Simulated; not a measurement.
# O3TiPb, r2SCAN: a self-consistent calculation at fixed positions

Program: an electronic-structure code (development build), plane waves with its own PAW datasets. The cell is a known structure type with other elements put in, then strained and with its atoms displaced. It was generated, and needn't be a real material.

## Input

Lengths are in Å, energies in eV and positions fractional. Keys for the starting density, mixing and convergence are left out.

```yaml
crystal:
  lattice:
    - [3.967977, 0.13492, 0.02283]
    - [0.13492, 3.721132, 0.016444]
    - [0.02283, 0.016444, 3.759948]
  atoms:
    - { symbol: O, position: [0.468888, 0.494937, 0.016746] }
    - { symbol: O, position: [0.010809, 0.496208, 0.475486] }
    - { symbol: O, position: [0.54411, 0.016428, 0.507961] }
    - { symbol: Ti, position: [0.567998, 0.502706, 0.51618] }
    - { symbol: Pb, position: [0.030932, 0.021908, 0.038765] }
kpoints:
  mp_grid: { grid: [5, 5, 5], shift: [0.5, 0.5, 0.0] }
magnetization:
  spin_polarized: false
scf:
  occupations: { method: fermi_dirac, width: 0.0118 }
  lower_state_search: "off"
hamiltonian:
  pseudopotentials: { kind: paw }
  xc: r2scan
basis:
  ecutwfc: 500
```

## Result

- Free energy: -16134.9231 eV per cell, -3226.9846 eV per atom (its zero depends on the PAW datasets)
- Energy extrapolated to zero smearing: -16134.9231 eV per cell
- Valence electrons: 44
- k-points at the start of the run: 63
- Spin: not polarised

Electrons near each atom are the smooth valence density's integral over a sphere (radii in Å: O 0.95, Ti 1.40, Pb 1.40). The spheres may overlap, only waves up to 11 Å⁻¹ are summed, and the values aren't ionic charges.

| Atom | Electrons |
|---|---|
| O 1 | 5.81 |
| O 2 | 5.82 |
| O 3 | 5.85 |
| Ti 4 | 12.71 |
| Pb 5 | 11.92 |

Long-wave Fourier components of the smooth valence density, as the integral over the cell of the density times exp(-iG·r), in electrons:

| h k l | d, Å | Re | Im |
|---|---|---|---|
| 1 0 0 | 3.960 | -3.51 | 1.85 |
| 0 0 1 | 3.760 | -4.51 | -2.36 |
| 0 1 0 | 3.714 | -4.44 | -1.89 |
| 1 1 0 | 2.809 | 8.59 | -2.40 |
| 1 0 1 | 2.742 | 7.47 | -8.37 |
| 1 0 -1 | 2.711 | 8.90 | -3.11 |
| 0 1 1 | 2.653 | 8.33 | -1.47 |
| 0 1 -1 | 2.631 | 8.72 | 0.34 |
| 1 -1 0 | 2.619 | 8.21 | -1.19 |
| 1 1 1 | 2.266 | 10.1 | -0.62 |
| 1 1 -1 | 2.235 | 10.2 | 0.70 |
| 1 -1 1 | 2.151 | 10.1 | 0.83 |
| 1 -1 -1 | 2.147 | 9.68 | 2.17 |
| 2 0 0 | 1.980 | 15.4 | -5.98 |

This state isn't known to be the ground state.
